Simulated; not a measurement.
# Cd6HfCs2, r2SCAN: a self-consistent calculation at fixed positions

Program: an electronic-structure code (development build), plane waves with its own PAW datasets. The cell is a known structure type with other elements put in, at an estimated volume. It was generated, and needn't be a real material.

## Input

Lengths are in Å, energies in eV and positions fractional. Keys for the starting density, mixing and convergence are left out.

```yaml
crystal:
  lattice:
    - [0.0, 5.195076, 5.195076]
    - [5.195076, 0.0, 5.195076]
    - [5.195076, 5.195076, 0.0]
  atoms:
    - { symbol: Cd, position: [0.7563, 0.2437, 0.2437] }
    - { symbol: Cd, position: [0.2437, 0.7563, 0.2437] }
    - { symbol: Cd, position: [0.2437, 0.7563, 0.7563] }
    - { symbol: Cd, position: [0.7563, 0.2437, 0.7563] }
    - { symbol: Cd, position: [0.2437, 0.2437, 0.7563] }
    - { symbol: Cd, position: [0.7563, 0.7563, 0.2437] }
    - { symbol: Hf, position: [0.0, 0.0, 0.0] }
    - { symbol: Cs, position: [0.25, 0.25, 0.25] }
    - { symbol: Cs, position: [0.75, 0.75, 0.75] }
kpoints:
  mp_grid: { grid: [3, 3, 3], shift: [0.0, 0.0, 0.0] }
magnetization:
  spin_polarized: false
scf:
  occupations: { method: fermi_dirac }
  lower_state_search: "off"
hamiltonian:
  pseudopotentials: { kind: paw }
  xc: r2scan
basis:
  ecutwfc: 500
```

## Result

- Free energy: -76708.4464 eV per cell, -8523.1607 eV per atom (its zero depends on the PAW datasets)
- Energy extrapolated to zero smearing: -76708.2848 eV per cell
- Valence electrons: 164
- k-points at the start of the run: 4
- Spin: not polarised

Electrons near each atom are the smooth valence density's integral over a sphere (radii in Å: Cd 1.40, Hf 1.40, Cs 1.40). The spheres may overlap, only waves up to 11 Å⁻¹ are summed, and the values aren't ionic charges.

| Atom | Electrons |
|---|---|
| Cd 1 | 18.81 |
| Cd 2 | 18.81 |
| Cd 3 | 18.81 |
| Cd 4 | 18.81 |
| Cd 5 | 18.81 |
| Cd 6 | 18.81 |
| Hf 7 | 24.48 |
| Cs 8 | 6.72 |
| Cs 9 | 6.72 |

Long-wave Fourier components of the smooth valence density, as its integral over the cell times exp(-iG·r), in electrons:

| h k l | d, Å | Re | Im |
|---|---|---|---|
| 0 0 1 | 5.999 | 27.5 | 0.00 |
| 0 1 0 | 5.999 | 27.5 | 0.00 |
| 1 0 0 | 5.999 | 27.5 | 0.00 |
| 1 1 1 | 5.999 | 27.5 | 0.00 |
| 0 1 1 | 5.195 | 45.0 | 0.00 |
| 1 0 1 | 5.195 | 45.0 | 0.00 |
| 1 1 0 | 5.195 | 45.0 | 0.00 |
| 0 1 -1 | 3.674 | -2.14 | 0.00 |
| 1 0 -1 | 3.674 | -2.14 | 0.00 |
| 1 1 2 | 3.674 | -2.14 | 0.00 |
| 1 2 1 | 3.674 | -2.14 | 0.00 |
| 1 -1 0 | 3.674 | -2.14 | 0.00 |
| 2 1 1 | 3.674 | -2.14 | 0.00 |
| 1 2 2 | 3.133 | 16.6 | 0.00 |

This state isn't known to be the ground state.
